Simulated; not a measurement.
# Ni2Cr4O8, r2SCAN: a self-consistent calculation at fixed positions

Program: an electronic-structure code (development build), plane waves with its own PAW datasets. The cell is strained, with displaced atoms. It was generated, and needn't be a real material.

## Input

Lengths are in Å, energies in eV and positions fractional. Keys for the starting density, mixing and convergence are left out.

```yaml
crystal:
  lattice:
    - [0.084486, 5.745978, -0.042235]
    - [5.730798, 0.084486, -0.095845]
    - [2.97759, 2.946055, -4.255061]
  atoms:
    - { symbol: Ni, position: [0.611073, 0.388448, 0.202165] }
    - { symbol: Ni, position: [0.395136, 0.635222, 0.747827] }
    - { symbol: Cr, position: [0.984332, 0.010249, 0.017657] }
    - { symbol: Cr, position: [0.98849, 0.516767, 0.483286] }
    - { symbol: Cr, position: [0.521122, 0.026116, 0.964676] }
    - { symbol: Cr, position: [0.955981, 0.004107, 0.514772] }
    - { symbol: O, position: [0.178886, 0.216743, 0.531113] }
    - { symbol: O, position: [0.185444, 0.718596, 0.088034] }
    - { symbol: O, position: [0.75127, 0.248282, 0.533736] }
    - { symbol: O, position: [0.24634, 0.22103, 0.001754] }
    - { symbol: O, position: [0.796565, 0.794061, 0.445978] }
    - { symbol: O, position: [0.775918, 0.781596, 0.988595] }
    - { symbol: O, position: [0.255617, 0.743873, 0.4991] }
    - { symbol: O, position: [0.783799, 0.282084, 0.936529] }
kpoints:
  mp_grid: { grid: [4, 4, 4], shift: [0.0, 0.5, 0.5] }
magnetization:
  spin_polarized: false
scf:
  occupations: { method: fermi_dirac }
  lower_state_search: "off"
hamiltonian:
  pseudopotentials: { kind: paw }
  xc: r2scan
basis:
  ecutwfc: 500
```

## Result

- Free energy: -29766.9035 eV per cell, -2126.2074 eV per atom (its zero depends on the PAW datasets)
- Energy extrapolated to zero smearing: -29766.6411 eV per cell
- Valence electrons: 140
- k-points at the start of the run: 32
- Spin: not polarised

Electrons near each atom are the smooth valence density's integral over a sphere (radii in Å: Ni 1.38, Cr 1.40, O 0.95). The spheres may overlap, only waves up to 11 Å⁻¹ are summed, and the values aren't ionic charges.

| Atom | Electrons |
|---|---|
| Ni 1 | 17.98 |
| Ni 2 | 18.02 |
| Cr 3 | 14.74 |
| Cr 4 | 15.33 |
| Cr 5 | 14.32 |
| Cr 6 | 14.57 |
| O 7 | 5.78 |
| O 8 | 5.86 |
| O 9 | 5.87 |
| O 10 | 5.78 |
| O 11 | 5.92 |
| O 12 | 5.77 |
| O 13 | 5.67 |
| O 14 | 5.84 |

Long-wave Fourier components of the smooth valence density, as the integral over the cell of the density times exp(-iG·r), in electrons:

| h k l | d, Å | Re | Im |
|---|---|---|---|
| 0 1 1 | 4.801 | 4.01 | -2.35 |
| 1 0 1 | 4.767 | -10.0 | -3.05 |
| 1 0 0 | 4.705 | 5.94 | 7.57 |
| 0 1 0 | 4.655 | 2.69 | -0.12 |
| 0 0 1 | 4.184 | 3.38 | 1.73 |
| 1 1 1 | 4.116 | 6.97 | 2.32 |
| 1 -1 0 | 3.998 | 2.98 | 2.89 |
| 1 1 2 | 2.985 | -25.3 | -13.4 |
| 1 -1 -1 | 2.910 | 29.2 | -3.32 |
| 1 1 0 | 2.886 | 27.3 | 4.16 |
| 2 0 1 | 2.872 | -24.4 | -8.40 |
| 1 -1 1 | 2.871 | -24.3 | -9.89 |
| 0 2 1 | 2.863 | 26.5 | -0.44 |
| 0 1 2 | 2.541 | 29.6 | -0.49 |

This state isn't known to be the ground state. Spin polarisation was switched off, and a magnetic state may lie much lower.
